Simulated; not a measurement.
# Cu2S4SnFe, a composed functional: a self-consistent calculation at fixed positions

Program: an electronic-structure code (development build), plane waves with its own PAW datasets. The cell is strained, with displaced atoms. It was generated, and needn't be a real material.

## Input

Lengths are in Å, energies in eV and positions fractional. Keys for the starting density, mixing and convergence are left out.

```yaml
crystal:
  lattice:
    - [5.359368, 0.044236, -0.029865]
    - [0.044236, 5.305693, 0.039235]
    - [-0.029865, 0.039235, 5.327753]
  atoms:
    - { symbol: Cu, position: [0.013257, 0.526316, 0.521955] }
    - { symbol: Cu, position: [0.498403, 0.991952, 0.495203] }
    - { symbol: S, position: [0.276898, 0.215288, 0.25557] }
    - { symbol: S, position: [0.304003, 0.749803, 0.77528] }
    - { symbol: S, position: [0.727711, 0.72707, 0.25516] }
    - { symbol: S, position: [0.729262, 0.248071, 0.754305] }
    - { symbol: Sn, position: [0.997105, 0.019731, 0.012265] }
    - { symbol: Fe, position: [0.473983, 0.502336, 0.03082] }
kpoints:
  mp_grid: { grid: [4, 4, 4], shift: [0.5, 0.5, 0.0] }
magnetization:
  spin_polarized: false
scf:
  occupations: { method: fermi_dirac }
  lower_state_search: "off"
hamiltonian:
  pseudopotentials: { kind: paw }
  xc:
    exchange: { pbe: { weight: 1.0, kappa: 0.668, mu: 0.2794 } }
    correlation: pbe
basis:
  ecutwfc: 420
```

## Result

- Free energy: -27506.5032 eV per cell, -3438.3129 eV per atom (its zero depends on the PAW datasets)
- Energy extrapolated to zero smearing: -27506.3963 eV per cell
- Valence electrons: 92
- k-points at the start of the run: 32
- Spin: not polarised

Electrons near each atom are the smooth valence density's integral over a sphere (radii in Å: Cu 1.40, S 1.32, Sn 1.40, Fe 1.40). The spheres may overlap, only waves up to 11 Å⁻¹ are summed, and the values aren't ionic charges.

| Atom | Electrons |
|---|---|
| Cu 1 | 18.44 |
| Cu 2 | 19.06 |
| S 3 | 5.74 |
| S 4 | 5.60 |
| S 5 | 5.52 |
| S 6 | 5.46 |
| Sn 7 | 12.57 |
| Fe 8 | 16.11 |

Long-wave Fourier components of the smooth valence density, as the integral over the cell of the density times exp(-iG·r), in electrons:

| h k l | d, Å | Re | Im |
|---|---|---|---|
| 1 0 0 | 5.359 | -6.28 | -3.47 |
| 0 0 1 | 5.327 | -8.57 | -1.80 |
| 0 1 0 | 5.305 | -2.37 | 2.62 |
| 1 1 0 | 3.802 | -9.26 | 1.95 |
| 1 0 -1 | 3.800 | -2.41 | -4.63 |
| 0 1 1 | 3.787 | -3.72 | -5.04 |
| 1 0 1 | 3.757 | -3.32 | 2.99 |
| 1 -1 0 | 3.739 | -9.74 | 2.35 |
| 0 1 -1 | 3.731 | -3.12 | -2.75 |
| 1 1 1 | 3.098 | 48.4 | 4.42 |
| 1 1 -1 | 3.091 | 49.7 | -8.36 |
| 1 -1 -1 | 3.087 | 49.0 | 19.0 |
| 1 -1 1 | 3.034 | 46.7 | -10.8 |
| 2 0 0 | 2.679 | 37.1 | 2.62 |

This state isn't known to be the ground state. Spin polarisation was switched off, and a magnetic state may lie much lower.
